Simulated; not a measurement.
# N2Ru2, PBE: a self-consistent calculation at fixed positions

Program: an electronic-structure code (development build), plane waves with its own PAW datasets. The cell is a known structure type with other elements put in, then strained and with its atoms displaced. It was generated, and needn't be a real material.

## Input

Lengths are in Å, energies in eV and positions fractional. Keys for the starting density, mixing and convergence are left out.

```yaml
crystal:
  lattice:
    - [1.491391, 2.53781, -0.018693]
    - [-1.323155, 2.440679, -0.009655]
    - [-0.014515, -0.026287, 4.631097]
  atoms:
    - { symbol: "N", position: [0.352119, 0.316831, 0.255228] }
    - { symbol: "N", position: [0.680063, 0.680011, 0.763461] }
    - { symbol: Ru, position: [0.995974, 0.003143, 0.990774] }
    - { symbol: Ru, position: [0.009473, 0.996841, 0.501912] }
kpoints:
  mp_grid: { grid: [7, 7, 4], shift: [0.0, 0.5, 0.0] }
magnetization:
  spin_polarized: false
scf:
  occupations: { method: fermi_dirac }
  lower_state_search: "off"
hamiltonian:
  pseudopotentials: { kind: paw }
  xc: pbe
basis:
  ecutwfc: 420
```

## Result

- Free energy: -12520.2913 eV per cell, -3130.0728 eV per atom (its zero depends on the PAW datasets)
- Energy extrapolated to zero smearing: -12520.2502 eV per cell
- Valence electrons: 42
- k-points at the start of the run: 99
- Spin: not polarised

Electrons near each atom are the smooth valence density's integral over a sphere (radii in Å: N 1.02, Ru 1.40). The spheres may overlap, only waves up to 11 Å⁻¹ are summed, and the values aren't ionic charges.

| Atom | Electrons |
|---|---|
| N 1 | 5.33 |
| N 2 | 5.45 |
| Ru 3 | 16.83 |
| Ru 4 | 16.65 |

Long-wave Fourier components of the smooth valence density, as its integral over the cell times exp(-iG·r), in electrons:

| h k l | d, Å | Re | Im |
|---|---|---|---|
| 0 0 1 | 4.631 | 0.20 | 0.88 |
| 1 0 0 | 2.521 | 13.2 | 0.03 |
| 1 1 0 | 2.485 | 12.7 | 0.02 |
| 0 1 0 | 2.377 | 12.8 | -0.02 |
| 0 0 2 | 2.315 | 9.34 | 1.32 |
| 1 0 -1 | 2.224 | 4.13 | -0.08 |
| 1 0 1 | 2.204 | -4.14 | 1.75 |
| 1 1 -1 | 2.200 | -4.05 | -0.05 |
| 1 1 1 | 2.179 | 3.80 | 0.19 |
| 0 1 -1 | 2.115 | 4.07 | -0.42 |
| 0 1 1 | 2.115 | -4.19 | 0.42 |
| 1 0 -2 | 1.714 | 10.4 | -0.53 |
| 1 1 -2 | 1.703 | 10.1 | -0.49 |
| 1 0 2 | 1.696 | 9.74 | -0.06 |

This state isn't known to be the ground state.
